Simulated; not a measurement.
# Au4Si4Er2, r2SCAN: a self-consistent calculation at fixed positions

Program: an electronic-structure code (development build), plane waves with its own PAW datasets. The cell is a crystal's, with a point defect. It was generated, and needn't be a real material.

## Input

Lengths are in Å, energies in eV and positions fractional. Keys for the starting density, mixing and convergence are left out.

```yaml
crystal:
  lattice:
    - [-2.293068, 2.236267, 5.240978]
    - [4.372165, -0.060263, -0.064143]
    - [2.172541, 6.330343, -5.133342]
  atoms:
    - { symbol: Au, position: [0.122239, 0.257813, 0.622556] }
    - { symbol: Au, position: [0.616674, 0.239304, 0.127754] }
    - { symbol: Au, position: [0.323754, 0.769636, 0.887991] }
    - { symbol: Au, position: [0.854347, 0.707834, 0.368669] }
    - { symbol: Si, position: [0.987377, 0.034393, 0.006] }
    - { symbol: Er, position: [0.504823, 0.033905, 0.497436] }
    - { symbol: Si, position: [0.056821, 0.333175, 0.309006] }
    - { symbol: Er, position: [0.596374, 0.40236, 0.825541] }
    - { symbol: Si, position: [0.396505, 0.635746, 0.171505] }
    - { symbol: Si, position: [0.941839, 0.577344, 0.689776] }
kpoints:
  mp_grid: { grid: [4, 5, 3], shift: [0.5, 0.5, 0.0] }
magnetization:
  spin_polarized: false
scf:
  occupations: { method: cold, width: 0.0968 }
hamiltonian:
  pseudopotentials: { kind: paw }
  xc: r2scan
basis:
  ecutwfc: 500
```

## Result

- Free energy: -79402.0790 eV per cell, -7940.2079 eV per atom (its zero depends on the PAW datasets)
- Energy extrapolated to zero smearing: -79402.0608 eV per cell
- Valence electrons: 136
- k-points at the start of the run: 30
- Spin: not polarised

Electrons near each atom are the smooth valence density's integral over a sphere (radii in Å: Au 1.40, Si 1.40, Er 1.40). The spheres may overlap, only waves up to 11 Å⁻¹ are summed, and the values aren't ionic charges.

| Atom | Electrons |
|---|---|
| Au 1 | 18.11 |
| Au 2 | 18.15 |
| Au 3 | 18.24 |
| Au 4 | 18.03 |
| Si 5 | 2.78 |
| Er 6 | 19.92 |
| Si 7 | 3.43 |
| Er 8 | 20.44 |
| Si 9 | 3.64 |
| Si 10 | 3.77 |

Long-wave Fourier components of the smooth valence density, as the integral over the cell of the density times exp(-iG·r), in electrons:

| h k l | d, Å | Re | Im |
|---|---|---|---|
| 0 0 1 | 7.846 | -7.51 | 12.9 |
| 1 0 0 | 5.440 | -26.5 | 7.91 |
| 1 0 -1 | 5.179 | -38.6 | 6.52 |
| 1 -1 -1 | 4.068 | -1.32 | -9.37 |
| 1 0 1 | 3.991 | 4.22 | -6.74 |
| 0 1 0 | 3.985 | -1.30 | -13.6 |
| 0 0 2 | 3.923 | 6.10 | 12.3 |
| 1 -1 0 | 3.893 | -15.9 | -21.8 |
| 0 1 1 | 3.775 | -7.24 | -8.00 |
| 1 0 -2 | 3.694 | -2.71 | 0.23 |
| 1 -1 -2 | 3.384 | -36.6 | 6.44 |
| 0 1 -1 | 3.366 | -22.6 | 10.2 |
| 1 -1 1 | 3.101 | -13.8 | -2.53 |
| 0 1 2 | 3.017 | -13.8 | -7.72 |

This state isn't known to be the ground state. Spin polarisation was switched off, and a magnetic state may lie much lower.
